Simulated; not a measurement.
# Ca4Tl4P2Zr2, a composed functional: a self-consistent calculation at fixed positions

Program: an electronic-structure code (development build), plane waves with its own PAW datasets. The cell is a stack of two films. It was generated, and needn't be a real material.

## Input

Lengths are in Å, energies in eV and positions fractional. Keys for the starting density, mixing and convergence are left out.

```yaml
crystal:
  lattice:
    - [4.496317, -0.039656, 0.030867]
    - [0.032985, -3.613344, 0.10312]
    - [0.123402, -0.495636, 16.82509]
  atoms:
    - { symbol: Ca, position: [0.797751, 0.211275, 0.046836] }
    - { symbol: Ca, position: [0.800197, 0.225169, 0.229122] }
    - { symbol: Ca, position: [0.785732, 0.206077, 0.41763] }
    - { symbol: Ca, position: [0.785409, 0.218524, 0.602641] }
    - { symbol: Tl, position: [0.289164, 0.724313, 0.142105] }
    - { symbol: Tl, position: [0.305927, 0.704622, 0.322856] }
    - { symbol: Tl, position: [0.290636, 0.720876, 0.506673] }
    - { symbol: Tl, position: [0.29778, 0.736218, 0.696821] }
    - { symbol: P, position: [0.920147, 0.297561, 0.813933] }
    - { symbol: P, position: [0.406124, 0.793283, 0.92398] }
    - { symbol: Zr, position: [0.42579, 0.294021, 0.812357] }
    - { symbol: Zr, position: [0.913221, 0.777063, 0.928014] }
kpoints:
  mp_grid: { grid: [4, 5, 1], shift: [0.5, 0.5, 0.5] }
magnetization:
  spin_polarized: false
scf:
  occupations: { method: fermi_dirac }
  lower_state_search: "off"
hamiltonian:
  pseudopotentials: { kind: paw }
  xc: { exchange: { rpw86: 0.41, b88: 0.59 }, correlation: lda }
basis:
  ecutwfc: 420
```

## Result

- Free energy: -63851.5933 eV per cell, -5320.9661 eV per atom (its zero depends on the PAW datasets)
- Energy extrapolated to zero smearing: -63851.4597 eV per cell
- Valence electrons: 126
- k-points at the start of the run: 10
- Spin: not polarised

Electrons near each atom are the smooth valence density's integral over a sphere (radii in Å: Ca 1.40, Tl 1.40, P 1.39, Zr 1.40). The spheres may overlap, only waves up to 11 Å⁻¹ are summed, and the values aren't ionic charges.

| Atom | Electrons |
|---|---|
| Ca 1 | 8.71 |
| Ca 2 | 8.57 |
| Ca 3 | 8.56 |
| Ca 4 | 8.52 |
| Tl 5 | 11.46 |
| Tl 6 | 11.48 |
| Tl 7 | 11.48 |
| Tl 8 | 11.59 |
| P 9 | 5.21 |
| P 10 | 5.25 |
| Zr 11 | 10.74 |
| Zr 12 | 10.74 |

Long-wave Fourier components of the smooth valence density, as its integral over the cell times exp(-iG·r), in electrons:

| h k l | d, Å | Re | Im |
|---|---|---|---|
| 0 0 1 | 16.803 | 1.03 | 2.39 |
| 0 0 2 | 8.402 | -2.80 | 4.19 |
| 0 0 3 | 5.601 | -5.85 | 1.74 |
| 1 0 0 | 4.495 | -3.41 | -8.13 |
| 1 0 1 | 4.357 | 8.12 | 4.44 |
| 1 0 -1 | 4.328 | 2.41 | 10.7 |
| 0 0 4 | 4.201 | -3.13 | 1.33 |
| 1 0 2 | 3.986 | 6.72 | 12.4 |
| 1 0 -2 | 3.942 | 11.1 | 12.6 |
| 0 1 0 | 3.608 | -1.15 | 7.71 |
| 0 1 1 | 3.571 | 4.19 | -1.39 |
| 1 0 3 | 3.529 | -3.93 | 14.0 |
| 0 1 -1 | 3.487 | -0.74 | 0.24 |
| 1 0 -3 | 3.483 | 13.2 | -0.36 |

This state isn't known to be the ground state.
